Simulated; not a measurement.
# Ba2Mg3F8, r2SCAN: a self-consistent calculation at fixed positions

Program: an electronic-structure code (development build), plane waves with its own PAW datasets. The cell is a crystal's, with a point defect. It was generated, and needn't be a real material.

## Input

Lengths are in Å, energies in eV and positions fractional. Keys for the starting density, mixing and convergence are left out.

```yaml
crystal:
  lattice:
    - [4.22784, -0.003526, -0.003016]
    - [2.120118, -7.443652, 0.00396]
    - [0.004256, 0.004389, -5.971494]
  atoms:
    - { symbol: Ba, position: [0.869974, 0.295041, 0.460573] }
    - { symbol: Ba, position: [0.15714, 0.710844, 0.953928] }
    - { symbol: Mg, position: [0.388618, 0.183166, 0.996865] }
    - { symbol: Mg, position: [0.594195, 0.820667, 0.497458] }
    - { symbol: F, position: [0.30813, 0.395742, 0.192569] }
    - { symbol: F, position: [0.702804, 0.608869, 0.707523] }
    - { symbol: F, position: [0.318308, 0.339872, 0.738341] }
    - { symbol: F, position: [0.669873, 0.669561, 0.237616] }
    - { symbol: F, position: [0.475193, 0.054105, 0.304856] }
    - { symbol: F, position: [0.54513, 0.94742, 0.821999] }
    - { symbol: F, position: [0.947399, 0.153484, 0.01838] }
    - { symbol: F, position: [0.056406, 0.833974, 0.507339] }
    - { symbol: Mg, position: [0.287927, 0.584853, 0.489723] }
kpoints:
  mp_grid: { grid: [5, 3, 3], shift: [0.0, 0.5, 0.5] }
magnetization:
  spin_polarized: false
scf:
  occupations: { method: fermi_dirac }
  lower_state_search: "off"
hamiltonian:
  pseudopotentials: { kind: paw }
  xc: r2scan
basis:
  ecutwfc: 500
```

## Result

- Free energy: -24204.4365 eV per cell, -1861.8797 eV per atom (its zero depends on the PAW datasets)
- Energy extrapolated to zero smearing: -24204.4293 eV per cell
- Valence electrons: 106
- k-points at the start of the run: 23
- Spin: not polarised

Electrons near each atom are the smooth valence density's integral over a sphere (radii in Å: Ba 1.40, Mg 1.40, F 0.96). The spheres may overlap, only waves up to 11 Å⁻¹ are summed, and the values aren't ionic charges.

| Atom | Electrons |
|---|---|
| Ba 1 | 7.41 |
| Ba 2 | 7.39 |
| Mg 3 | 9.71 |
| Mg 4 | 9.67 |
| F 5 | 6.78 |
| F 6 | 6.78 |
| F 7 | 6.77 |
| F 8 | 6.77 |
| F 9 | 6.75 |
| F 10 | 6.75 |
| F 11 | 6.75 |
| F 12 | 6.79 |
| Mg 13 | 9.56 |

Long-wave Fourier components of the smooth valence density, as its integral over the cell times exp(-iG·r), in electrons:

| h k l | d, Å | Re | Im |
|---|---|---|---|
| 0 1 0 | 7.442 | -2.00 | 5.21 |
| 0 0 1 | 5.971 | -7.73 | -0.84 |
| 0 1 -1 | 4.661 | 11.8 | -18.3 |
| 0 1 1 | 4.654 | 4.03 | -19.2 |
| 1 1 0 | 4.069 | -15.5 | 5.87 |
| 1 0 0 | 4.065 | -18.0 | -8.55 |
| 0 2 0 | 3.721 | -13.0 | -6.59 |
| 1 1 1 | 3.364 | -5.51 | 2.11 |
| 1 0 1 | 3.363 | 0.24 | -4.84 |
| 1 1 -1 | 3.361 | -5.01 | 3.90 |
| 1 0 -1 | 3.358 | 1.52 | -6.32 |
| 1 2 0 | 3.221 | -3.67 | -1.31 |
| 1 -1 0 | 3.215 | 7.69 | 8.79 |
| 0 2 -1 | 3.160 | 3.42 | -12.9 |

This state isn't known to be the ground state.
